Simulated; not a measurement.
# Cu3SbS4, r2SCAN +U: a self-consistent calculation at fixed positions

Program: an electronic-structure code (development build), plane waves with its own PAW datasets. The cell matches entry 9011133 of the Crystallography Open Database, at 0.984 times its volume per atom.

## Input

Lengths are in Å, energies in eV and positions fractional. Keys for the starting density, mixing and convergence are left out.

```yaml
crystal:
  lattice:
    - [-2.67846072, 2.67846072, 5.34896316]
    - [2.67846072, -2.67846072, 5.34896316]
    - [2.67846072, 2.67846072, -5.34896316]
  atoms:
    - { symbol: Cu, position: [0.5, 0.5, 0.0] }
    - { symbol: Cu, position: [0.75, 0.25, 0.5] }
    - { symbol: Cu, position: [0.25, 0.75, 0.5] }
    - { symbol: Sb, position: [0.0, 0.0, 0.0] }
    - { symbol: S, position: [0.387, 0.387, 0.51] }
    - { symbol: S, position: [0.613, 0.123, 0.0] }
    - { symbol: S, position: [0.877, 0.877, 0.49] }
    - { symbol: S, position: [0.123, 0.613, 0.0] }
kpoints:
  mp_grid: { grid: [4, 4, 5], shift: [0.0, 0.0, 0.0] }
magnetization:
  spin_polarized: true
scf:
  occupations: { method: fermi_dirac }
hamiltonian:
  pseudopotentials: { kind: paw }
  xc: r2scan
  hubbard:
    projectors: all-electron-ortho-atomic
    sites: [{ species: Cu, l: d, u_eff: 4.59 }]
total_charge: 1
basis:
  ecutwfc: 500
```

## Result

- Free energy: -30025.3111 eV per cell, -3753.1639 eV per atom (its zero depends on the PAW datasets)
- Energy extrapolated to zero smearing: -30025.2488 eV per cell
- Valence electrons: 95
- k-points at the start of the run: 27
- Spin: collinear, with every site's spin moment under 0.01 μB

Electrons near each atom are the smooth valence density's integral over a sphere (radii in Å: Cu 1.40, Sb 1.40, S 1.32). The spheres may overlap, only waves up to 11 Å⁻¹ are summed, and the values aren't ionic charges.

| Atom | Electrons |
|---|---|
| Cu 1 | 18.64 |
| Cu 2 | 18.79 |
| Cu 3 | 18.79 |
| Sb 4 | 13.13 |
| S 5 | 5.37 |
| S 6 | 5.37 |
| S 7 | 5.37 |
| S 8 | 5.37 |

Long-wave Fourier components of the smooth valence density, as its integral over the cell times exp(-iG·r), in electrons:

| h k l | d, Å | Re | Im |
|---|---|---|---|
| 1 1 -1 | 5.349 | -6.74 | 0.00 |
| 0 1 0 | 4.790 | -5.71 | 0.00 |
| 0 1 -1 | 4.790 | -5.71 | 0.00 |
| 1 0 0 | 4.790 | -5.71 | 0.00 |
| 1 0 -1 | 4.790 | -5.71 | 0.00 |
| 0 0 1 | 3.788 | -5.74 | 0.00 |
| 1 -1 0 | 3.788 | -5.74 | 0.00 |
| 0 2 -1 | 3.091 | 53.3 | -10.8 |
| 1 1 0 | 3.091 | 53.3 | 10.8 |
| 1 1 -2 | 3.091 | 53.3 | 10.8 |
| 2 0 -1 | 3.091 | 53.3 | -10.8 |
| 1 2 -2 | 2.968 | -5.71 | 0.00 |
| 1 2 -1 | 2.968 | -5.71 | 0.00 |
| 2 1 -2 | 2.968 | -5.71 | 0.00 |

This state isn't known to be the ground state.
